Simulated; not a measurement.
# Ga4Eu2, r2SCAN: a self-consistent calculation at fixed positions

Program: an electronic-structure code (development build), plane waves with its own PAW datasets. The cell is a known structure type with other elements put in, then strained and with its atoms displaced. It was generated, and needn't be a real material.

## Input

Lengths are in Å, energies in eV and positions fractional. Keys for the starting density, mixing and convergence are left out.

```yaml
crystal:
  lattice:
    - [0.061761, 4.325876, -0.052059]
    - [4.313238, 0.061761, 0.057965]
    - [2.091986, 2.2796, -6.858848]
  atoms:
    - { symbol: Ga, position: [0.427604, 0.380206, 0.191874] }
    - { symbol: Ga, position: [0.21045, 0.673751, 0.675965] }
    - { symbol: Ga, position: [0.318563, 0.858272, 0.361349] }
    - { symbol: Ga, position: [0.570303, 0.573575, 0.830258] }
    - { symbol: Eu, position: [0.972566, 0.9461, 0.029203] }
    - { symbol: Eu, position: [0.698726, 0.291719, 0.512674] }
kpoints:
  mp_grid: { grid: [5, 4, 3], shift: [0.0, 0.5, 0.0] }
magnetization:
  spin_polarized: false
scf:
  occupations: { method: fermi_dirac, width: 0.0258 }
  lower_state_search: standard
hamiltonian:
  pseudopotentials: { kind: paw }
  xc: r2scan
basis:
  ecutwfc: 500
```

## Result

- Free energy: -32709.0995 eV per cell, -5451.5166 eV per atom (its zero depends on the PAW datasets)
- Energy extrapolated to zero smearing: -32709.0899 eV per cell
- Valence electrons: 86
- k-points at the start of the run: 30
- Spin: not polarised

Electrons near each atom are the smooth valence density's integral over a sphere (radii in Å: Ga 1.40, Eu 1.40). The spheres may overlap, only waves up to 11 Å⁻¹ are summed, and the values aren't ionic charges.

| Atom | Electrons |
|---|---|
| Ga 1 | 12.36 |
| Ga 2 | 12.60 |
| Ga 3 | 12.53 |
| Ga 4 | 12.40 |
| Eu 5 | 14.66 |
| Eu 6 | 14.75 |

Long-wave Fourier components of the smooth valence density, as its integral over the cell times exp(-iG·r), in electrons:

| h k l | d, Å | Re | Im |
|---|---|---|---|
| 0 0 1 | 6.858 | -3.25 | -0.69 |
| 1 0 1 | 4.154 | 2.29 | 5.59 |
| 0 1 0 | 4.146 | -7.16 | 7.42 |
| 1 0 0 | 4.094 | -12.8 | -6.41 |
| 0 1 1 | 4.080 | -6.39 | -7.06 |
| 0 0 2 | 3.429 | 0.38 | -1.97 |
| 1 0 2 | 3.182 | 13.3 | 8.49 |
| 0 1 -1 | 3.181 | 13.7 | 15.5 |
| 1 0 -1 | 3.103 | 13.1 | -1.09 |
| 1 1 1 | 3.098 | 0.24 | 10.5 |
| 0 1 2 | 3.094 | 8.53 | -6.05 |
| 1 -1 0 | 3.009 | 1.59 | -9.56 |
| 1 1 0 | 2.825 | 36.0 | 4.22 |
| 1 1 2 | 2.821 | 31.9 | -3.10 |

This state isn't known to be the ground state.
